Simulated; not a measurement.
# DyRu2Si2, r2SCAN: a self-consistent calculation at fixed positions

Program: an electronic-structure code (development build), plane waves with its own PAW datasets. The cell is strained, with displaced atoms. It was generated, and needn't be a real material.

## Input

Lengths are in Å, energies in eV and positions fractional. Keys for the starting density, mixing and convergence are left out.

```yaml
crystal:
  lattice:
    - [-0.002248, 4.251065, 2.0e-06]
    - [4.247925, -0.002248, 0.001733]
    - [2.120867, 2.124407, -4.836124]
  atoms:
    - { symbol: Dy, position: [0.963309, 0.01463, 0.009022] }
    - { symbol: Ru, position: [0.771913, 0.229546, 0.498046] }
    - { symbol: Ru, position: [0.250375, 0.745599, 0.507495] }
    - { symbol: Si, position: [0.370986, 0.370644, 0.288593] }
    - { symbol: Si, position: [0.635872, 0.656258, 0.688131] }
kpoints:
  mp_grid: { grid: [5, 5, 4], shift: [0.0, 0.0, 0.5] }
magnetization:
  spin_polarized: false
scf:
  occupations: { method: fermi_dirac, width: 0.1104 }
  lower_state_search: standard
hamiltonian:
  pseudopotentials: { kind: paw }
  xc: r2scan
basis:
  ecutwfc: 500
```

## Result

- Free energy: -23677.0607 eV per cell, -4735.4121 eV per atom (its zero depends on the PAW datasets)
- Energy extrapolated to zero smearing: -23676.8659 eV per cell
- Valence electrons: 60
- k-points at the start of the run: 50
- Spin: not polarised

Electrons near each atom are the smooth valence density's integral over a sphere (radii in Å: Dy 1.40, Ru 1.40, Si 1.40). The spheres may overlap, only waves up to 11 Å⁻¹ are summed, and the values aren't ionic charges.

| Atom | Electrons |
|---|---|
| Dy 1 | 17.77 |
| Ru 2 | 15.57 |
| Ru 3 | 15.59 |
| Si 4 | 3.89 |
| Si 5 | 4.14 |

Long-wave Fourier components of the smooth valence density, as its integral over the cell times exp(-iG·r), in electrons:

| h k l | d, Å | Re | Im |
|---|---|---|---|
| 0 0 1 | 4.837 | -11.5 | -0.58 |
| 1 0 0 | 3.892 | 13.4 | 3.34 |
| 1 0 1 | 3.892 | 11.8 | 2.55 |
| 0 1 0 | 3.891 | 13.5 | -1.07 |
| 0 1 1 | 3.888 | 10.6 | -2.29 |
| 1 -1 0 | 3.006 | -4.99 | 7.10 |
| 1 1 1 | 3.003 | -4.75 | 1.14 |
| 0 1 -1 | 2.570 | 12.0 | -0.62 |
| 1 0 -1 | 2.569 | 10.3 | 3.15 |
| 1 0 2 | 2.569 | 12.4 | 1.44 |
| 0 1 2 | 2.567 | 13.9 | -2.12 |
| 1 -1 1 | 2.554 | 26.3 | 0.13 |
| 1 -1 -1 | 2.553 | 26.0 | 1.95 |
| 1 1 0 | 2.552 | 27.1 | 1.68 |

This state isn't known to be the ground state.
